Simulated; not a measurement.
# Ta2Te3, PBE: a self-consistent calculation at fixed positions

Program: an electronic-structure code (development build), plane waves with its own PAW datasets. The cell is a crystal's, with a point defect. It was generated, and needn't be a real material.

## Input

Lengths are in Å, energies in eV and positions fractional. Keys for the starting density, mixing and convergence are left out.

```yaml
crystal:
  lattice:
    - [3.849816, 0.230368, -0.040043]
    - [-1.725403, 3.317987, 0.0631]
    - [-0.1291, 0.160373, 12.718014]
  atoms:
    - { symbol: Ta, position: [0.278436, 0.607425, 0.008966] }
    - { symbol: Ta, position: [0.650001, 0.322322, 0.505456] }
    - { symbol: Te, position: [0.432525, 0.775939, 0.3388] }
    - { symbol: Te, position: [0.914446, 0.91594, 0.63428] }
    - { symbol: Te, position: [0.946623, 0.005171, 0.091459] }
kpoints:
  mp_grid: { grid: [5, 5, 2], shift: [0.5, 0.0, 0.5] }
magnetization:
  spin_polarized: false
scf:
  occupations: { method: fermi_dirac, width: 0.0732 }
  lower_state_search: "off"
hamiltonian:
  pseudopotentials: { kind: paw }
  xc: pbe
basis:
  ecutwfc: 420
```

## Result

- Free energy: -40800.1583 eV per cell, -8160.0317 eV per atom (its zero depends on the PAW datasets)
- Energy extrapolated to zero smearing: -40800.1039 eV per cell
- Valence electrons: 74
- k-points at the start of the run: 25
- Spin: not polarised

Electrons near each atom are the smooth valence density's integral over a sphere (radii in Å: Ta 1.40, Te 1.40). The spheres may overlap, only waves up to 11 Å⁻¹ are summed, and the values aren't ionic charges.

| Atom | Electrons |
|---|---|
| Ta 1 | 11.42 |
| Ta 2 | 10.98 |
| Te 3 | 14.05 |
| Te 4 | 14.25 |
| Te 5 | 14.59 |

Long-wave Fourier components of the smooth valence density, as its integral over the cell times exp(-iG·r), in electrons:

| h k l | d, Å | Re | Im |
|---|---|---|---|
| 0 0 1 | 12.713 | -5.50 | -10.2 |
| 0 0 2 | 6.356 | 19.7 | -16.0 |
| 0 0 3 | 4.237 | 19.9 | -6.95 |
| 1 0 0 | 3.522 | 3.65 | 3.25 |
| 0 1 0 | 3.414 | 12.0 | 13.1 |
| 1 0 -1 | 3.400 | 16.9 | -21.1 |
| 1 0 1 | 3.388 | 3.90 | -2.41 |
| 0 1 1 | 3.320 | 4.37 | 1.91 |
| 0 1 -1 | 3.275 | -5.71 | 1.96 |
| 1 -1 0 | 3.184 | 7.03 | 11.8 |
| 0 0 4 | 3.178 | -8.51 | -15.7 |
| 1 -1 -1 | 3.111 | -5.38 | 3.46 |
| 1 0 -2 | 3.090 | -9.34 | 25.3 |
| 1 0 2 | 3.071 | 12.3 | -22.6 |

This state isn't known to be the ground state.
